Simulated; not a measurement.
# P4Nb4Zr4, r2SCAN: a self-consistent calculation at fixed positions

Program: an electronic-structure code (development build), plane waves with its own PAW datasets. The cell matches entry 1541205 of the Crystallography Open Database, at 1.036 times its volume per atom.

## Input

Lengths are in Å, energies in eV and positions fractional. Keys for the starting density, mixing and convergence are left out.

```yaml
crystal:
  lattice:
    - [6.9683, 0.0, 0.0]
    - [0.0, 3.613223, 0.0]
    - [0.0, 0.0, 8.43652]
  atoms:
    - { symbol: P, position: [0.2622, 0.25, 0.6426] }
    - { symbol: P, position: [0.2378, 0.75, 0.1426] }
    - { symbol: P, position: [0.7622, 0.25, 0.8574] }
    - { symbol: P, position: [0.7378, 0.75, 0.3574] }
    - { symbol: Nb, position: [0.13994, 0.25, 0.93965] }
    - { symbol: Nb, position: [0.36006, 0.75, 0.43965] }
    - { symbol: Nb, position: [0.63994, 0.25, 0.56035] }
    - { symbol: Nb, position: [0.86006, 0.75, 0.06035] }
    - { symbol: Zr, position: [0.0332, 0.25, 0.33141] }
    - { symbol: Zr, position: [0.4668, 0.75, 0.83141] }
    - { symbol: Zr, position: [0.5332, 0.25, 0.16859] }
    - { symbol: Zr, position: [0.9668, 0.75, 0.66859] }
kpoints:
  mp_grid: { grid: [3, 5, 2], shift: [0.0, 0.0, 0.5] }
magnetization:
  spin_polarized: false
scf:
  occupations: { method: fermi_dirac }
  lower_state_search: "off"
hamiltonian:
  pseudopotentials: { kind: paw }
  xc: r2scan
basis:
  ecutwfc: 500
```

## Result

- Free energy: -38085.6542 eV per cell, -3173.8045 eV per atom (its zero depends on the PAW datasets)
- Energy extrapolated to zero smearing: -38085.5696 eV per cell
- Valence electrons: 120
- k-points at the start of the run: 6
- Spin: not polarised

Electrons near each atom are the smooth valence density's integral over a sphere (radii in Å: P 1.39, Nb 1.40, Zr 1.40). The spheres may overlap, only waves up to 11 Å⁻¹ are summed, and the values aren't ionic charges.

| Atom | Electrons |
|---|---|
| P 1 | 4.91 |
| P 2 | 4.91 |
| P 3 | 4.91 |
| P 4 | 4.91 |
| Nb 5 | 11.47 |
| Nb 6 | 11.47 |
| Nb 7 | 11.47 |
| Nb 8 | 11.47 |
| Zr 9 | 10.03 |
| Zr 10 | 10.03 |
| Zr 11 | 10.03 |
| Zr 12 | 10.03 |

Long-wave Fourier components of the smooth valence density, as its integral over the cell times exp(-iG·r), in electrons:

| h k l | d, Å | Re | Im |
|---|---|---|---|
| 1 0 1 | 5.373 | 7.46 | 0.00 |
| 1 0 -1 | 5.373 | 7.46 | 0.00 |
| 0 0 2 | 4.218 | 7.17 | 0.00 |
| 1 0 2 | 3.609 | 12.8 | 0.00 |
| 1 0 -2 | 3.609 | -12.8 | 0.00 |
| 2 0 0 | 3.484 | 10.1 | 0.00 |
| 0 1 1 | 3.321 | -5.07 | 0.00 |
| 0 1 -1 | 3.321 | 5.07 | 0.00 |
| 2 0 1 | 3.220 | 0.62 | 0.00 |
| 2 0 -1 | 3.220 | -0.62 | 0.00 |
| 1 1 1 | 2.998 | -12.6 | 0.00 |
| 1 1 -1 | 2.998 | -12.6 | 0.00 |
| 1 -1 1 | 2.998 | 12.6 | 0.00 |
| 1 -1 -1 | 2.998 | 12.6 | 0.00 |

This state isn't known to be the ground state.
